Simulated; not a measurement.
# Pt2YbSi2, r2SCAN: a self-consistent calculation at fixed positions

Program: an electronic-structure code (development build), plane waves with its own PAW datasets. The cell is a known structure type with other elements put in, at an estimated volume. It was generated, and needn't be a real material.

## Input

Lengths are in Å, energies in eV and positions fractional. Keys for the starting density, mixing and convergence are left out.

```yaml
crystal:
  lattice:
    - [0.0, 3.897757, 0.0]
    - [3.897757, 0.0, 0.0]
    - [1.948879, 1.948879, -5.206357]
  atoms:
    - { symbol: Pt, position: [0.75, 0.25, 0.5] }
    - { symbol: Pt, position: [0.25, 0.75, 0.5] }
    - { symbol: Yb, position: [0.0, 0.0, 0.0] }
    - { symbol: Si, position: [0.378, 0.378, 0.244] }
    - { symbol: Si, position: [0.622, 0.622, 0.756] }
kpoints:
  mp_grid: { grid: [5, 5, 4], shift: [0.0, 0.0, 0.0] }
magnetization:
  spin_polarized: false
scf:
  occupations: { method: tetrahedron }
  lower_state_search: standard
hamiltonian:
  pseudopotentials: { kind: paw }
  xc: r2scan
basis:
  ecutwfc: 500
```

## Result

- Free energy: -40161.9961 eV per cell, -8032.3992 eV per atom (its zero depends on the PAW datasets)
- Valence electrons: 68
- k-points at the start of the run: 33
- Spin: not polarised

Electrons near each atom are the smooth valence density's integral over a sphere (radii in Å: Pt 1.40, Yb 1.40, Si 1.40). The spheres may overlap, only waves up to 11 Å⁻¹ are summed, and the values aren't ionic charges.

| Atom | Electrons |
|---|---|
| Pt 1 | 17.53 |
| Pt 2 | 17.53 |
| Yb 3 | 22.13 |
| Si 4 | 4.13 |
| Si 5 | 4.13 |

Long-wave Fourier components of the smooth valence density, as its integral over the cell times exp(-iG·r), in electrons:

| h k l | d, Å | Re | Im |
|---|---|---|---|
| 0 0 1 | 5.206 | -9.16 | 0.00 |
| 0 1 0 | 3.650 | 15.8 | 0.00 |
| 0 1 1 | 3.650 | 15.8 | 0.00 |
| 1 0 0 | 3.650 | 15.8 | 0.00 |
| 1 0 1 | 3.650 | 15.8 | 0.00 |
| 1 1 1 | 2.756 | -2.85 | 0.00 |
| 1 -1 0 | 2.756 | -2.85 | 0.00 |
| 0 0 2 | 2.603 | 32.3 | 0.00 |
| 0 1 2 | 2.592 | 15.8 | 0.00 |
| 0 1 -1 | 2.592 | 15.8 | 0.00 |
| 1 0 2 | 2.592 | 15.8 | 0.00 |
| 1 0 -1 | 2.592 | 15.8 | 0.00 |
| 1 -1 1 | 2.436 | 31.5 | 0.00 |
| 1 -1 -1 | 2.436 | 31.5 | 0.00 |

This state isn't known to be the ground state.
